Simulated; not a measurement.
# S8Cr5Tl, LDA: a self-consistent calculation at fixed positions

Program: an electronic-structure code (development build), plane waves with its own PAW datasets. The cell is a known structure type with other elements put in, at an estimated volume. It was generated, and needn't be a real material.

## Input

Lengths are in Å, energies in eV and positions fractional. Keys for the starting density, mixing and convergence are left out.

```yaml
crystal:
  lattice:
    - [0.0, 3.400933, 0.0]
    - [8.846761, -1.700467, 0.0]
    - [2.147039, 0.0, -8.184032]
  atoms:
    - { symbol: S, position: [0.9262, 0.8524, 0.6613] }
    - { symbol: S, position: [0.0738, 0.1476, 0.3387] }
    - { symbol: Cr, position: [0.7954, 0.5908, 0.8336] }
    - { symbol: Cr, position: [0.2046, 0.4092, 0.1664] }
    - { symbol: S, position: [0.6681, 0.3362, 0.007] }
    - { symbol: S, position: [0.3319, 0.6638, 0.993] }
    - { symbol: Cr, position: [0.1571, 0.3142, 0.5181] }
    - { symbol: Cr, position: [0.8429, 0.6858, 0.4819] }
    - { symbol: S, position: [0.585, 0.17, 0.6789] }
    - { symbol: S, position: [0.415, 0.83, 0.3211] }
    - { symbol: S, position: [0.2604, 0.5208, 0.6575] }
    - { symbol: S, position: [0.7396, 0.4792, 0.3425] }
    - { symbol: Cr, position: [0.5, 0.0, 0.5] }
    - { symbol: Tl, position: [0.0, 0.0, 0.0] }
kpoints:
  mp_grid: { grid: [5, 2, 3], shift: [0.0, 0.5, 0.0] }
magnetization:
  spin_polarized: false
scf:
  occupations: { method: cold, width: 0.0168 }
  lower_state_search: "off"
hamiltonian:
  pseudopotentials: { kind: paw }
  xc: lda
basis:
  ecutwfc: 420
```

## Result

- Free energy: -34724.3615 eV per cell, -2480.3115 eV per atom (its zero depends on the PAW datasets)
- Energy extrapolated to zero smearing: -34724.3614 eV per cell
- Valence electrons: 131
- k-points at the start of the run: 15
- Spin: not polarised

Electrons near each atom are the smooth valence density's integral over a sphere (radii in Å: S 1.32, Cr 1.40, Tl 1.40). The spheres may overlap, only waves up to 11 Å⁻¹ are summed, and the values aren't ionic charges.

| Atom | Electrons |
|---|---|
| S 1 | 5.43 |
| S 2 | 5.43 |
| Cr 3 | 13.59 |
| Cr 4 | 13.59 |
| S 5 | 5.33 |
| S 6 | 5.33 |
| Cr 7 | 13.58 |
| Cr 8 | 13.58 |
| S 9 | 5.35 |
| S 10 | 5.35 |
| S 11 | 5.42 |
| S 12 | 5.42 |
| Cr 13 | 13.66 |
| Tl 14 | 11.13 |

Long-wave Fourier components of the smooth valence density, as its integral over the cell times exp(-iG·r), in electrons:

| h k l | d, Å | Re | Im |
|---|---|---|---|
| 0 1 0 | 8.557 | -12.1 | 0.00 |
| 0 0 1 | 8.184 | -19.7 | 0.00 |
| 0 1 1 | 6.846 | -17.0 | 0.00 |
| 0 1 -1 | 5.283 | 1.85 | 0.00 |
| 0 2 0 | 4.279 | 11.6 | 0.00 |
| 0 2 1 | 4.262 | 30.5 | 0.00 |
| 0 1 2 | 4.121 | 1.16 | 0.00 |
| 0 0 2 | 4.092 | 26.9 | 0.00 |
| 0 2 -1 | 3.449 | -3.60 | 0.00 |
| 0 2 2 | 3.423 | 17.2 | 0.00 |
| 0 1 -2 | 3.373 | 27.3 | 0.00 |
| 1 0 0 | 3.336 | 11.0 | 0.00 |
| 1 -1 0 | 3.336 | 11.0 | 0.00 |
| 1 -1 -1 | 3.144 | -8.10 | 0.00 |

This state isn't known to be the ground state.
